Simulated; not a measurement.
# HoAu2Al2Li2Si2, PBE: a self-consistent calculation at fixed positions

Program: an electronic-structure code (development build), plane waves with its own PAW datasets. The cell is a stack of two films. It was generated, and needn't be a real material.

## Input

Lengths are in Å, energies in eV and positions fractional. Keys for the starting density, mixing and convergence are left out.

```yaml
crystal:
  lattice:
    - [4.042653, -0.024979, -0.018245]
    - [1.994459, 4.369837, 0.004512]
    - [-0.050992, 0.035428, 11.098746]
  atoms:
    - { symbol: Ho, position: [0.328384, 0.542755, 0.05221] }
    - { symbol: Au, position: [0.650967, 0.937113, 0.174259] }
    - { symbol: Au, position: [0.989727, 0.355717, 0.293857] }
    - { symbol: Al, position: [0.041378, 0.906834, 0.456451] }
    - { symbol: Al, position: [0.306093, 0.202947, 0.705265] }
    - { symbol: Li, position: [0.646554, 0.554527, 0.590355] }
    - { symbol: Li, position: [0.01423, 0.876331, 0.884449] }
    - { symbol: Si, position: [0.399081, 0.142551, 0.499249] }
    - { symbol: Si, position: [0.68992, 0.542731, 0.803007] }
kpoints:
  mp_grid: { grid: [5, 4, 2], shift: [0.0, 0.0, 0.0] }
magnetization:
  spin_polarized: false
scf:
  occupations: { method: fermi_dirac }
  lower_state_search: "off"
hamiltonian:
  pseudopotentials: { kind: paw }
  xc: pbe
basis:
  ecutwfc: 420
```

## Result

- Free energy: -40371.2434 eV per cell, -4485.6937 eV per atom (its zero depends on the PAW datasets)
- Energy extrapolated to zero smearing: -40370.8367 eV per cell
- Valence electrons: 79
- k-points at the start of the run: 22
- Spin: not polarised

Electrons near each atom are the smooth valence density's integral over a sphere (radii in Å: Ho 1.40, Au 1.40, Al 1.40, Li 1.40, Si 1.40). The spheres may overlap, only waves up to 11 Å⁻¹ are summed, and the values aren't ionic charges.

| Atom | Electrons |
|---|---|
| Ho 1 | 18.91 |
| Au 2 | 17.80 |
| Au 3 | 17.74 |
| Al 4 | 2.13 |
| Al 5 | 1.99 |
| Li 6 | 2.86 |
| Li 7 | 2.72 |
| Si 8 | 3.53 |
| Si 9 | 3.15 |

Long-wave Fourier components of the smooth valence density, as its integral over the cell times exp(-iG·r), in electrons:

| h k l | d, Å | Re | Im |
|---|---|---|---|
| 0 0 1 | 11.098 | 16.4 | -31.6 |
| 0 0 2 | 5.549 | -7.33 | -13.8 |
| 0 1 0 | 4.382 | -11.2 | -0.99 |
| 0 1 1 | 4.085 | -11.6 | 11.5 |
| 0 1 -1 | 4.067 | -0.95 | 12.0 |
| 0 0 3 | 3.699 | 0.85 | -0.11 |
| 1 0 0 | 3.688 | -2.36 | -0.51 |
| 1 1 0 | 3.654 | -8.10 | 5.29 |
| 1 0 -1 | 3.511 | -15.6 | -3.35 |
| 1 0 1 | 3.488 | -6.20 | -11.3 |
| 1 1 -1 | 3.476 | 7.42 | 3.43 |
| 1 1 1 | 3.465 | 9.05 | 32.0 |
| 0 1 2 | 3.450 | 0.86 | 5.84 |
| 0 1 -2 | 3.429 | -19.6 | 11.9 |

This state isn't known to be the ground state.
